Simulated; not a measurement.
# Li9Sb2Cs3, r2SCAN: a self-consistent calculation at fixed positions

Program: an electronic-structure code (development build), plane waves with its own PAW datasets. The cell is a known structure type with other elements put in, then strained and with its atoms displaced. It was generated, and needn't be a real material.

## Input

Lengths are in Å, energies in eV and positions fractional. Keys for the starting density, mixing and convergence are left out.

```yaml
crystal:
  lattice:
    - [3.151057, 5.846855, -0.259328]
    - [-3.686735, 6.156129, -0.150216]
    - [-0.133686, -0.289704, 8.469634]
  atoms:
    - { symbol: Li, position: [0.143734, 0.668147, 0.642524] }
    - { symbol: Li, position: [0.155946, 0.182831, 0.651506] }
    - { symbol: Li, position: [0.698764, 0.139506, 0.6495] }
    - { symbol: Li, position: [0.833746, 0.343162, 0.364963] }
    - { symbol: Li, position: [0.344007, 0.833118, 0.35131] }
    - { symbol: Li, position: [0.85417, 0.84147, 0.330961] }
    - { symbol: Li, position: [0.503599, 0.984488, 0.010111] }
    - { symbol: Li, position: [0.488166, 0.531775, 0.006533] }
    - { symbol: Li, position: [0.002017, 0.511688, 0.005742] }
    - { symbol: Sb, position: [0.668401, 0.664351, 0.207113] }
    - { symbol: Sb, position: [0.338993, 0.332164, 0.811217] }
    - { symbol: Cs, position: [0.618023, 0.703075, 0.695752] }
    - { symbol: Cs, position: [0.35573, 0.315892, 0.313961] }
    - { symbol: Cs, position: [0.998363, 0.008031, 0.997941] }
kpoints:
  mp_grid: { grid: [3, 3, 2], shift: [0.5, 0.0, 0.0] }
magnetization:
  spin_polarized: false
scf:
  occupations: { method: fermi_dirac }
  lower_state_search: "off"
hamiltonian:
  pseudopotentials: { kind: paw }
  xc: r2scan
basis:
  ecutwfc: 500
```

## Result

- Free energy: -31902.1755 eV per cell, -2278.7268 eV per atom (its zero depends on the PAW datasets)
- Energy extrapolated to zero smearing: -31902.0787 eV per cell
- Valence electrons: 84
- k-points at the start of the run: 10
- Spin: not polarised

Electrons near each atom are the smooth valence density's integral over a sphere (radii in Å: Li 1.40, Sb 1.40, Cs 1.40). The spheres may overlap, only waves up to 11 Å⁻¹ are summed, and the values aren't ionic charges.

| Atom | Electrons |
|---|---|
| Li 1 | 2.64 |
| Li 2 | 2.79 |
| Li 3 | 2.62 |
| Li 4 | 2.72 |
| Li 5 | 2.82 |
| Li 6 | 2.76 |
| Li 7 | 2.70 |
| Li 8 | 2.84 |
| Li 9 | 2.71 |
| Sb 10 | 13.46 |
| Sb 11 | 13.37 |
| Cs 12 | 6.71 |
| Cs 13 | 6.71 |
| Cs 14 | 6.70 |

Long-wave Fourier components of the smooth valence density, as its integral over the cell times exp(-iG·r), in electrons:

| h k l | d, Å | Re | Im |
|---|---|---|---|
| 0 0 1 | 8.451 | 9.41 | -0.71 |
| 0 1 0 | 6.166 | -11.0 | 0.90 |
| 1 1 0 | 5.972 | -12.1 | -0.33 |
| 1 0 0 | 5.699 | -14.2 | -0.08 |
| 1 1 -1 | 5.048 | 13.8 | 0.09 |
| 0 1 -1 | 4.989 | -14.1 | -1.37 |
| 0 1 1 | 4.973 | 13.3 | 0.86 |
| 1 0 -1 | 4.872 | -14.9 | -0.62 |
| 1 1 1 | 4.723 | -14.1 | 1.22 |
| 1 0 1 | 4.590 | 14.4 | -0.97 |
| 0 0 2 | 4.225 | -17.6 | 1.85 |
| 1 2 0 | 3.583 | 26.7 | 0.18 |
| 1 1 -2 | 3.570 | 24.4 | 0.82 |
| 1 0 -2 | 3.503 | 1.39 | -0.19 |

This state isn't known to be the ground state.
